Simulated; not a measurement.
# Co4N2, PBE with spin-orbit coupling: a self-consistent calculation at fixed positions

Program: an electronic-structure code (development build), plane waves with its own PAW datasets. The cell is strained, with displaced atoms. It was generated, and needn't be a real material.

## Input

Lengths are in Å, energies in eV and positions fractional. Keys for the starting density, mixing and convergence are left out.

```yaml
crystal:
  lattice:
    - [2.869996, 0.002456, -0.012924]
    - [0.003965, 4.643533, 0.011857]
    - [-0.019676, 0.011184, 4.351415]
  atoms:
    - { symbol: Co, position: [0.012598, 0.321713, 0.279172], spin: 3, spin_axis: [0.4152, -0.43213, -0.80054] }
    - { symbol: Co, position: [0.500592, 0.194713, 0.799239], spin: 3, spin_axis: [0.4152, -0.43213, -0.80054] }
    - { symbol: Co, position: [0.965436, 0.664021, 0.725155], spin: 3, spin_axis: [0.4152, -0.43213, -0.80054] }
    - { symbol: Co, position: [0.493601, 0.809965, 0.257018], spin: 3, spin_axis: [0.4152, -0.43213, -0.80054] }
    - { symbol: "N", position: [0.031643, 0.982025, 0.016724] }
    - { symbol: "N", position: [0.531563, 0.490674, 0.437644] }
kpoints:
  mp_grid: { grid: [6, 4, 4], shift: [0.0, 0.5, 0.5] }
magnetization:
  noncollinear: true
  spin_orbit: true
scf:
  occupations: { method: fermi_dirac, width: 0.0334 }
hamiltonian:
  pseudopotentials: { kind: paw_fr }
  xc: pbe
basis:
  ecutwfc: 420
```

## Result

- Free energy: -21272.1477 eV per cell, -3545.3579 eV per atom (its zero depends on the PAW datasets)
- Energy extrapolated to zero smearing: -21272.1401 eV per cell
- Valence electrons: 78
- k-points at the start of the run: 96
- Spin: spinor wavefunctions
- Total spin moment of the cell: about (0.2, -1.2, -0.4) μB

Electrons near each atom are the smooth valence density's integral over a sphere (radii in Å: Co 1.39, N 1.02). The spheres may overlap, only waves up to 11 Å⁻¹ are summed, and the values aren't ionic charges. The spin moments are the program's own, under a smooth weight round each atom that overlaps its neighbours', so an atom can show some of a neighbour's spin and they needn't add up to the total.

| Atom | Electrons | Spin moment (x, y, z), μB |
|---|---|---|
| Co 1 | 17.86 | 0.00, -0.01, 0.00 |
| Co 2 | 17.01 | 0.13, -0.65, -0.22 |
| Co 3 | 17.04 | 0.12, -0.64, -0.23 |
| Co 4 | 17.80 | -0.02, 0.12, 0.03 |
| N 5 | 5.00 | 0.01, -0.04, -0.01 |
| N 6 | 5.36 | 0.01, -0.02, -0.01 |

Long-wave Fourier components of the smooth valence density, as its integral over the cell times exp(-iG·r), in electrons:

| h k l | d, Å | Re | Im |
|---|---|---|---|
| 0 1 0 | 4.644 | -3.59 | -0.54 |
| 0 0 1 | 4.351 | -0.83 | -2.57 |
| 0 1 1 | 3.183 | 10.8 | -3.89 |
| 0 1 -1 | 3.167 | 8.45 | -2.67 |
| 1 0 0 | 2.870 | -0.29 | 1.23 |
| 1 1 0 | 2.443 | -15.3 | -2.22 |
| 1 -1 0 | 2.439 | -10.7 | -1.95 |
| 1 0 -1 | 2.406 | 1.99 | -2.25 |
| 1 0 1 | 2.386 | -5.12 | -0.14 |
| 0 2 0 | 2.322 | -22.8 | 0.32 |
| 0 0 2 | 2.176 | -33.9 | 8.61 |
| 1 -1 -1 | 2.137 | -36.4 | -3.86 |
| 1 1 -1 | 2.135 | 35.9 | 6.78 |
| 1 1 1 | 2.126 | -33.2 | 0.97 |

This state isn't known to be the ground state.
